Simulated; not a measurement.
# NiAgO2, a composed functional: a self-consistent calculation at fixed positions

Program: an electronic-structure code (development build), plane waves with its own PAW datasets. The cell is strained, with displaced atoms. It was generated, and needn't be a real material.

## Input

Lengths are in Å, energies in eV and positions fractional. Keys for the starting density, mixing and convergence are left out.

```yaml
crystal:
  lattice:
    - [2.958446, -0.067142, -0.000376]
    - [-1.537369, 2.636484, -0.103114]
    - [0.037981, -1.983796, 6.267969]
  atoms:
    - { symbol: Ni, position: [0.514118, 0.997582, 0.497634], spin: 2.0 }
    - { symbol: Ag, position: [0.998118, 0.009416, 0.000597], spin: 0.0 }
    - { symbol: O, position: [0.120203, 0.227196, 0.346105], spin: 0.0 }
    - { symbol: O, position: [0.877659, 0.769593, 0.657573], spin: 0.0 }
kpoints:
  mp_grid: { grid: [7, 7, 3], shift: [0, 0, 0] }
magnetization:
  spin_polarized: true
scf:
  occupations: { method: methfessel_paxton, width: 0.1659 }
hamiltonian:
  pseudopotentials: { kind: paw }
  xc:
    exchange: hjs_pbesol
    correlation: pbesol
    exx: { coeff: 0.305, omega: 0.175 }
basis:
  ecutwfc: 420
```

## Result

- Free energy: -14487.5404 eV per cell, -3621.8851 eV per atom (its zero depends on the PAW datasets)
- Energy extrapolated to zero smearing: -14487.5404 eV per cell
- Valence electrons: 49
- k-points at the start of the run: 74
- Spin: collinear
- Total spin moment of the cell: about 1.0 μB

Electrons near each atom are the smooth valence density's integral over a sphere (radii in Å: Ni 1.38, Ag 1.40, O 0.95). The spheres may overlap, only waves up to 11 Å⁻¹ are summed, and the values aren't ionic charges. The spin moments are the program's own, from other spheres that don't overlap.

| Atom | Electrons | Spin moment, μB |
|---|---|---|
| Ni 1 | 18.18 | 0.99 |
| Ag 2 | 18.07 | -0.01 |
| O 3 | 5.68 | 0.00 |
| O 4 | 5.66 | -0.01 |

Long-wave Fourier components of the smooth valence density, as its integral over the cell times exp(-iG·r), in electrons:

| h k l | d, Å | Re | Im |
|---|---|---|---|
| 0 0 1 | 6.184 | -5.81 | -0.23 |
| 0 0 2 | 3.092 | 23.0 | 0.38 |
| 0 1 -1 | 2.598 | 4.78 | -0.49 |
| 1 -1 0 | 2.581 | 5.02 | 2.06 |
| 1 -1 1 | 2.546 | 23.9 | -0.36 |
| 1 0 0 | 2.484 | 4.24 | 1.23 |
| 1 0 -1 | 2.458 | 23.9 | -1.04 |
| 0 1 0 | 2.449 | 23.7 | -0.44 |
| 0 1 -2 | 2.345 | 14.8 | -0.93 |
| 1 -1 -1 | 2.245 | 14.4 | -0.68 |
| 1 -1 2 | 2.179 | -7.46 | 1.57 |
| 1 0 1 | 2.177 | 14.0 | -0.72 |
| 1 0 -2 | 2.126 | -7.62 | 1.30 |
| 0 0 3 | 2.062 | 4.35 | -0.79 |

This state isn't known to be the ground state.
